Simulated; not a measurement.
# Rh3Sn3, a composed functional: a self-consistent calculation at fixed positions

Program: an electronic-structure code (development build), plane waves with its own PAW datasets. The cell is a known structure type with other elements put in, at an estimated volume. It was generated, and needn't be a real material.

## Input

Lengths are in Å, energies in eV and positions fractional. Keys for the starting density, mixing and convergence are left out.

```yaml
crystal:
  lattice:
    - [2.743567, 4.751996, 0.0]
    - [-2.743567, 4.751996, 0.0]
    - [0.0, 0.0, 4.279153]
  atoms:
    - { symbol: Rh, position: [0.5, 0.5, 0.0] }
    - { symbol: Rh, position: [0.5, 0.0, 0.0] }
    - { symbol: Rh, position: [0.0, 0.5, 0.0] }
    - { symbol: Sn, position: [0.3333, 0.3334, 0.5] }
    - { symbol: Sn, position: [0.6666, 0.6667, 0.5] }
    - { symbol: Sn, position: [0.0, 0.0, 0.0] }
kpoints:
  mp_grid: { grid: [2, 2, 3], shift: [0, 0, 0] }
magnetization:
  spin_polarized: false
scf:
  occupations: { method: fermi_dirac }
hamiltonian:
  pseudopotentials: { kind: paw }
  xc:
    exchange: pbe
    correlation: pbe
    exx: [{ coeff: 0.164, omega: 0.42 }, { coeff: 0.112 }]
basis:
  ecutwfc: 420
```

## Result

The hybrid ran on the mesh above. Its free energy and density were then corrected to a 4×4×4 mesh, by adding the change that a PBE run showed between the two meshes.

- Free energy: -37294.4848 eV per cell, -6215.7475 eV per atom (its zero depends on the PAW datasets)
- Valence electrons: 93
- k-points at the start of the run: 6
- Spin: not polarised

Electrons near each atom are the smooth valence density's integral over a sphere (radii in Å: Rh 1.40, Sn 1.40). The spheres may overlap, only waves up to 11 Å⁻¹ are summed, and the values aren't ionic charges.

| Atom | Electrons |
|---|---|
| Rh 1 | 16.58 |
| Rh 2 | 16.58 |
| Rh 3 | 16.58 |
| Sn 4 | 12.47 |
| Sn 5 | 12.47 |
| Sn 6 | 12.26 |

Long-wave Fourier components of the smooth valence density, as the integral over the cell of the density times exp(-iG·r), in electrons:

| h k l | d, Å | Re | Im |
|---|---|---|---|
| 0 1 0 | 4.752 | -14.1 | 0.00 |
| 1 0 0 | 4.752 | -14.1 | 0.00 |
| 1 1 0 | 4.752 | -14.1 | 0.00 |
| 0 0 1 | 4.279 | 30.1 | 0.00 |
| 0 1 1 | 3.180 | 5.87 | 0.00 |
| 0 1 -1 | 3.180 | 5.87 | 0.00 |
| 1 0 1 | 3.180 | 5.87 | 0.00 |
| 1 0 -1 | 3.180 | 5.87 | 0.00 |
| 1 1 1 | 3.180 | 5.86 | 0.00 |
| 1 1 -1 | 3.180 | 5.86 | 0.00 |
| 1 -1 0 | 2.744 | 12.4 | 0.01 |
| 1 2 0 | 2.744 | 12.4 | 0.00 |
| 2 1 0 | 2.744 | 12.4 | 0.00 |
| 0 2 0 | 2.376 | 25.2 | 0.00 |

This state isn't known to be the ground state.
